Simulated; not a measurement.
# Bi3BaRb2Sb2, PBE with spin-orbit coupling: a self-consistent calculation at fixed positions

Program: an electronic-structure code (development build), plane waves with its own PAW datasets. The cell is a stack of two films. It was generated, and needn't be a real material.

## Input

Lengths are in Å, energies in eV and positions fractional. Keys for the starting density, mixing and convergence are left out.

```yaml
crystal:
  lattice:
    - [4.925669, -0.002857, -0.011109]
    - [0.002857, -4.892388, 0.043405]
    - [-0.028037, -0.109547, 12.355689]
  atoms:
    - { symbol: Bi, position: [0.001263, 0.868408, 0.123713] }
    - { symbol: Bi, position: [0.555143, 0.908508, 0.310426] }
    - { symbol: Bi, position: [0.506826, 0.336793, 0.099722] }
    - { symbol: Ba, position: [0.029589, 0.32415, 0.297064] }
    - { symbol: Rb, position: [0.142675, 0.713759, 0.585888] }
    - { symbol: Rb, position: [0.593584, 0.267348, 0.858575] }
    - { symbol: Sb, position: [0.576987, 0.221606, 0.571083] }
    - { symbol: Sb, position: [0.158087, 0.76323, 0.861496] }
kpoints:
  mp_grid: { grid: [4, 4, 2], shift: [0.5, 0.5, 0.0] }
magnetization:
  noncollinear: true
  spin_orbit: true
scf:
  occupations: { method: fermi_dirac }
hamiltonian:
  pseudopotentials: { kind: paw_fr }
  xc: pbe
basis:
  ecutwfc: 420
```

## Result

- Free energy: -62778.6704 eV per cell, -7847.3338 eV per atom (its zero depends on the PAW datasets)
- Energy extrapolated to zero smearing: -62778.5495 eV per cell
- Valence electrons: 103
- k-points at the start of the run: 16
- Spin: spinor wavefunctions, with every site's spin moment under 0.01 μB

Electrons near each atom are the smooth valence density's integral over a sphere (radii in Å: Bi 1.40, Ba 1.40, Rb 1.40, Sb 1.40). The spheres may overlap, only waves up to 11 Å⁻¹ are summed, and the values aren't ionic charges.

| Atom | Electrons |
|---|---|
| Bi 1 | 12.87 |
| Bi 2 | 12.94 |
| Bi 3 | 12.88 |
| Ba 4 | 7.49 |
| Rb 5 | 7.51 |
| Rb 6 | 7.54 |
| Sb 7 | 13.01 |
| Sb 8 | 13.01 |

Long-wave Fourier components of the smooth valence density, as its integral over the cell times exp(-iG·r), in electrons:

| h k l | d, Å | Re | Im |
|---|---|---|---|
| 0 0 1 | 12.354 | 8.18 | -12.4 |
| 0 0 2 | 6.177 | -3.29 | -8.38 |
| 1 0 0 | 4.926 | -10.0 | -2.77 |
| 0 1 0 | 4.892 | 9.65 | -0.84 |
| 1 0 -1 | 4.582 | 0.45 | -6.95 |
| 0 1 1 | 4.576 | -4.12 | -1.23 |
| 1 0 1 | 4.568 | 15.6 | -4.47 |
| 0 1 -1 | 4.521 | -0.89 | 13.8 |
| 0 0 3 | 4.118 | -13.6 | 15.2 |
| 0 1 2 | 3.869 | -15.9 | -4.92 |
| 1 0 -2 | 3.860 | -9.09 | -0.90 |
| 1 0 2 | 3.843 | -0.18 | 1.84 |
| 0 1 -2 | 3.802 | 5.58 | -10.1 |
| 1 1 0 | 3.473 | 17.6 | 30.4 |

This state isn't known to be the ground state.
